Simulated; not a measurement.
# Bi2O2I2Pd3Tb, PBE: a self-consistent calculation at fixed positions

Program: an electronic-structure code (development build), plane waves with its own PAW datasets. The cell is a stack of two films. It was generated, and needn't be a real material.

## Input

Lengths are in Å, energies in eV and positions fractional. Keys for the starting density, mixing and convergence are left out.

```yaml
crystal:
  lattice:
    - [3.974801, 0.046952, 0.02872]
    - [-0.046952, -3.984938, 0.023922]
    - [0.087521, -0.072899, 12.053524]
  atoms:
    - { symbol: Bi, position: [0.385213, 0.243855, 0.354469] }
    - { symbol: Bi, position: [0.905422, 0.715639, 0.215971] }
    - { symbol: O, position: [0.914718, 0.23399, 0.29476] }
    - { symbol: O, position: [0.396108, 0.750352, 0.288359] }
    - { symbol: I, position: [0.399421, 0.194773, 0.108531] }
    - { symbol: I, position: [0.933955, 0.732711, 0.49695] }
    - { symbol: Pd, position: [0.639995, 0.103068, 0.870975] }
    - { symbol: Pd, position: [0.161834, 0.114419, 0.716185] }
    - { symbol: Pd, position: [0.170592, 0.578095, 0.877301] }
    - { symbol: Tb, position: [0.64673, 0.626013, 0.695678] }
kpoints:
  mp_grid: { grid: [5, 5, 2], shift: [0.5, 0.0, 0.0] }
magnetization:
  spin_polarized: true
scf:
  occupations: { method: fermi_dirac }
hamiltonian:
  pseudopotentials: { kind: paw }
  xc: pbe
basis:
  ecutwfc: 420
```

## Result

- Free energy: -71812.3026 eV per cell, -7181.2303 eV per atom (its zero depends on the PAW datasets)
- Energy extrapolated to zero smearing: -71812.1692 eV per cell
- Valence electrons: 149
- k-points at the start of the run: 26
- Spin: collinear
- Total spin moment of the cell: about 6.0 μB

Electrons near each atom are the smooth valence density's integral over a sphere (radii in Å: Bi 1.40, O 0.95, I 1.40, Pd 1.40, Tb 1.40). The spheres may overlap, only waves up to 11 Å⁻¹ are summed, and the values aren't ionic charges. The spin moments are the program's own, from other spheres that don't overlap.

| Atom | Electrons | Spin moment, μB |
|---|---|---|
| Bi 1 | 13.19 | 0.00 |
| Bi 2 | 13.04 | 0.00 |
| O 3 | 5.88 | 0.00 |
| O 4 | 5.86 | 0.00 |
| I 5 | 15.26 | 0.00 |
| I 6 | 15.29 | -0.01 |
| Pd 7 | 17.29 | 0.01 |
| Pd 8 | 17.43 | 0.03 |
| Pd 9 | 17.24 | 0.01 |
| Tb 10 | 17.00 | 5.83 |

Long-wave Fourier components of the smooth valence density, as its integral over the cell times exp(-iG·r), in electrons:

| h k l | d, Å | Re | Im |
|---|---|---|---|
| 0 0 1 | 12.052 | 2.46 | 12.0 |
| 0 0 2 | 6.026 | -34.1 | 13.8 |
| 0 0 3 | 4.017 | -7.67 | 0.40 |
| 0 1 0 | 3.984 | 1.22 | -0.74 |
| 1 0 0 | 3.974 | -0.82 | -6.12 |
| 0 1 1 | 3.796 | -0.55 | -15.7 |
| 1 0 1 | 3.790 | -15.4 | -6.63 |
| 0 1 -1 | 3.769 | 7.59 | -14.2 |
| 1 0 -1 | 3.757 | -9.91 | -8.90 |
| 0 1 2 | 3.342 | 3.62 | 2.50 |
| 1 0 2 | 3.340 | 7.99 | 2.08 |
| 0 1 -2 | 3.305 | -7.39 | 6.15 |
| 1 0 -2 | 3.295 | -0.62 | 1.73 |
| 0 0 4 | 3.013 | -9.67 | 10.8 |

This state isn't known to be the ground state. An open f shell has many self-consistent states, and a run often ends in a higher one.
